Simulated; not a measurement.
# Ca3GaF6, revPBE: a self-consistent calculation at fixed positions

Program: an electronic-structure code (development build), plane waves with its own PAW datasets. The cell is a known structure type with other elements put in, at an estimated volume. It was generated, and needn't be a real material.

## Input

Lengths are in Å, energies in eV and positions fractional. Keys for the starting density, mixing and convergence are left out.

```yaml
crystal:
  lattice:
    - [0.0, 4.205256, 4.205256]
    - [4.205256, 0.0, 4.205256]
    - [4.205256, 4.205256, 0.0]
  atoms:
    - { symbol: Ca, position: [0.75, 0.75, 0.75] }
    - { symbol: Ca, position: [0.25, 0.25, 0.25] }
    - { symbol: Ca, position: [0.0, 0.0, 0.0] }
    - { symbol: Ga, position: [0.5, 0.5, 0.5] }
    - { symbol: F, position: [0.2965, 0.7035, 0.7035] }
    - { symbol: F, position: [0.7035, 0.2965, 0.7035] }
    - { symbol: F, position: [0.7035, 0.2965, 0.2965] }
    - { symbol: F, position: [0.2965, 0.7035, 0.2965] }
    - { symbol: F, position: [0.7035, 0.7035, 0.2965] }
    - { symbol: F, position: [0.2965, 0.2965, 0.7035] }
kpoints:
  mp_grid: { grid: [4, 4, 4], shift: [0.0, 0.0, 0.0] }
magnetization:
  spin_polarized: false
scf:
  occupations: { method: fermi_dirac, width: 0.0404 }
  lower_state_search: "off"
hamiltonian:
  pseudopotentials: { kind: paw }
  xc: revpbe
basis:
  ecutwfc: 420
```

## Result

- Free energy: -14108.4976 eV per cell, -1410.8498 eV per atom (its zero depends on the PAW datasets)
- Energy extrapolated to zero smearing: -14108.4813 eV per cell
- Valence electrons: 85
- k-points at the start of the run: 8
- Spin: not polarised

Electrons near each atom are the smooth valence density's integral over a sphere (radii in Å: Ca 1.40, Ga 1.40, F 0.96). The spheres may overlap, only waves up to 11 Å⁻¹ are summed, and the values aren't ionic charges.

| Atom | Electrons |
|---|---|
| Ca 1 | 8.35 |
| Ca 2 | 8.35 |
| Ca 3 | 8.49 |
| Ga 4 | 16.52 |
| F 5 | 6.84 |
| F 6 | 6.84 |
| F 7 | 6.84 |
| F 8 | 6.84 |
| F 9 | 6.84 |
| F 10 | 6.84 |

Long-wave Fourier components of the smooth valence density, as its integral over the cell times exp(-iG·r), in electrons:

| h k l | d, Å | Re | Im |
|---|---|---|---|
| 0 0 1 | 4.856 | -14.4 | 0.00 |
| 0 1 0 | 4.856 | -14.4 | 0.00 |
| 1 0 0 | 4.856 | -14.4 | 0.00 |
| 1 1 1 | 4.856 | -14.4 | 0.00 |
| 0 1 1 | 4.205 | 17.9 | 0.00 |
| 1 0 1 | 4.205 | 17.9 | 0.00 |
| 1 1 0 | 4.205 | 17.9 | 0.00 |
| 0 1 -1 | 2.974 | 18.2 | 0.00 |
| 1 0 -1 | 2.974 | 18.2 | 0.00 |
| 1 1 2 | 2.974 | 18.2 | 0.00 |
| 1 2 1 | 2.974 | 18.2 | 0.00 |
| 1 -1 0 | 2.974 | 18.2 | 0.00 |
| 2 1 1 | 2.974 | 18.2 | 0.00 |
| 0 1 2 | 2.536 | -1.48 | 0.00 |

This state isn't known to be the ground state.
